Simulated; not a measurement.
# In8Ce2Ir, r2SCAN: a self-consistent calculation at fixed positions

Program: an electronic-structure code (development build), plane waves with its own PAW datasets. The cell is a crystal's, with a point defect. It was generated, and needn't be a real material.

## Input

Lengths are in Å, energies in eV and positions fractional. Keys for the starting density, mixing and convergence are left out.

```yaml
crystal:
  lattice:
    - [4.794475, -0.030116, -0.061609]
    - [-0.030116, 4.762857, -0.026686]
    - [-0.160848, -0.069671, 12.456476]
  atoms:
    - { symbol: In, position: [0.990878, 0.011685, 0.498155] }
    - { symbol: Ce, position: [0.986257, 0.995693, 0.804656] }
    - { symbol: Ce, position: [0.984895, 0.996162, 0.197941] }
    - { symbol: In, position: [0.509648, 0.990063, 0.002306] }
    - { symbol: In, position: [0.998343, 0.505705, 0.008386] }
    - { symbol: In, position: [0.999916, 0.503768, 0.62458] }
    - { symbol: In, position: [0.498473, 0.998349, 0.621434] }
    - { symbol: In, position: [0.997127, 0.497927, 0.380173] }
    - { symbol: In, position: [0.495225, 0.017233, 0.379314] }
    - { symbol: In, position: [0.504626, 0.497259, 0.803813] }
    - { symbol: Ir, position: [0.50253, 0.509877, 0.195056] }
kpoints:
  mp_grid: { grid: [4, 4, 2], shift: [0.5, 0.5, 0.5] }
magnetization:
  spin_polarized: false
scf:
  occupations: { method: fermi_dirac }
  lower_state_search: standard
hamiltonian:
  pseudopotentials: { kind: paw }
  xc: r2scan
basis:
  ecutwfc: 500
```

## Result

- Free energy: -70024.0031 eV per cell, -6365.8185 eV per atom (its zero depends on the PAW datasets)
- Energy extrapolated to zero smearing: -70023.7296 eV per cell
- Valence electrons: 145
- k-points at the start of the run: 16
- Spin: not polarised

Electrons near each atom are the smooth valence density's integral over a sphere (radii in Å: In 1.40, Ce 1.40, Ir 1.40). The spheres may overlap, only waves up to 11 Å⁻¹ are summed, and the values aren't ionic charges.

| Atom | Electrons |
|---|---|
| In 1 | 11.74 |
| Ce 2 | 9.31 |
| Ce 3 | 9.24 |
| In 4 | 11.37 |
| In 5 | 11.38 |
| In 6 | 11.54 |
| In 7 | 11.54 |
| In 8 | 11.52 |
| In 9 | 11.51 |
| In 10 | 11.44 |
| Ir 11 | 15.58 |

Long-wave Fourier components of the smooth valence density, as its integral over the cell times exp(-iG·r), in electrons:

| h k l | d, Å | Re | Im |
|---|---|---|---|
| 0 0 1 | 12.453 | -6.45 | -4.44 |
| 0 0 2 | 6.226 | 0.49 | -3.56 |
| 1 0 0 | 4.793 | 1.99 | 3.08 |
| 0 1 0 | 4.762 | 1.92 | 0.47 |
| 1 0 -1 | 4.512 | -12.7 | -1.98 |
| 0 1 -1 | 4.465 | -12.7 | -0.61 |
| 1 0 1 | 4.435 | -12.7 | 3.77 |
| 0 1 1 | 4.431 | -12.9 | 5.94 |
| 0 0 3 | 4.151 | 3.76 | -1.13 |
| 1 0 -2 | 3.846 | 15.4 | -1.91 |
| 0 1 -2 | 3.804 | 13.9 | -3.66 |
| 0 1 2 | 3.762 | 17.9 | 2.50 |
| 1 0 2 | 3.751 | 15.4 | 1.61 |
| 1 -1 0 | 3.400 | -11.5 | 1.19 |

This state isn't known to be the ground state.
